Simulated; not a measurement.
# Pt3Er3In3, PBE: a self-consistent calculation at fixed positions

Program: an electronic-structure code (development build), plane waves with its own PAW datasets. The cell is a slab in vacuum. It was generated, and needn't be a real material.

## Input

Lengths are in Å, energies in eV and positions fractional. Keys for the starting density, mixing and convergence are left out.

```yaml
crystal:
  lattice:
    - [8.510318, 0.0, 0.0]
    - [-3.563311, 6.577707, 0.0]
    - [0.0, 0.0, 10.38245]
  atoms:
    - { symbol: Pt, position: [0.459623, 0.728088, 0.140022] }
    - { symbol: Pt, position: [0.713889, 0.342558, 0.043414] }
    - { symbol: Er, position: [0.756543, 0.070139, 0.224924] }
    - { symbol: Er, position: [0.653452, 0.535409, 0.270796] }
    - { symbol: Er, position: [0.06651, 0.617087, 0.093446] }
    - { symbol: Pt, position: [0.088996, 0.05035, 0.103189] }
    - { symbol: In, position: [0.385015, 0.074028, 0.17175] }
    - { symbol: In, position: [0.806614, 0.773625, 0.008364] }
    - { symbol: In, position: [0.206088, 0.330673, 0.258141] }
kpoints:
  mp_grid: { grid: [3, 3, 1], shift: [0.5, 0.0, 0.0] }
magnetization:
  spin_polarized: false
scf:
  occupations: { method: fermi_dirac }
  lower_state_search: "off"
hamiltonian:
  pseudopotentials: { kind: paw }
  xc: pbe
basis:
  ecutwfc: 420
```

## Result

- Free energy: -90620.6683 eV per cell, -10068.9631 eV per atom (its zero depends on the PAW datasets)
- Energy extrapolated to zero smearing: -90619.7379 eV per cell
- Valence electrons: 159
- k-points at the start of the run: 5
- Spin: not polarised

Electrons near each atom are the smooth valence density's integral over a sphere (radii in Å: Pt 1.40, Er 1.40, In 1.40). The spheres may overlap, only waves up to 11 Å⁻¹ are summed, and the values aren't ionic charges.

| Atom | Electrons |
|---|---|
| Pt 1 | 16.86 |
| Pt 2 | 16.89 |
| Er 3 | 20.01 |
| Er 4 | 19.98 |
| Er 5 | 19.98 |
| Pt 6 | 17.12 |
| In 7 | 11.53 |
| In 8 | 11.51 |
| In 9 | 11.55 |

Long-wave Fourier components of the smooth valence density, as the integral over the cell of the density times exp(-iG·r), in electrons:

| h k l | d, Å | Re | Im |
|---|---|---|---|
| 0 0 1 | 10.382 | 77.1 | -105 |
| 1 0 0 | 7.483 | 0.43 | 23.5 |
| 1 -1 0 | 6.801 | 5.86 | -5.68 |
| 0 1 0 | 6.578 | -5.32 | 2.73 |
| 1 0 1 | 6.071 | 23.3 | 17.0 |
| 1 0 -1 | 6.071 | 3.60 | -1.27 |
| 1 -1 1 | 5.689 | -2.45 | -18.0 |
| 1 -1 -1 | 5.689 | -15.6 | -5.86 |
| 0 1 1 | 5.556 | -2.43 | 11.9 |
| 0 1 -1 | 5.556 | 6.43 | 10.2 |
| 0 0 2 | 5.191 | -20.5 | -64.6 |
| 1 0 2 | 4.265 | 11.6 | -9.28 |
| 1 0 -2 | 4.265 | 34.2 | 6.91 |
| 2 -1 0 | 4.232 | 5.93 | -5.06 |

This state isn't known to be the ground state. Spin polarisation was switched off, and a magnetic state may lie much lower.
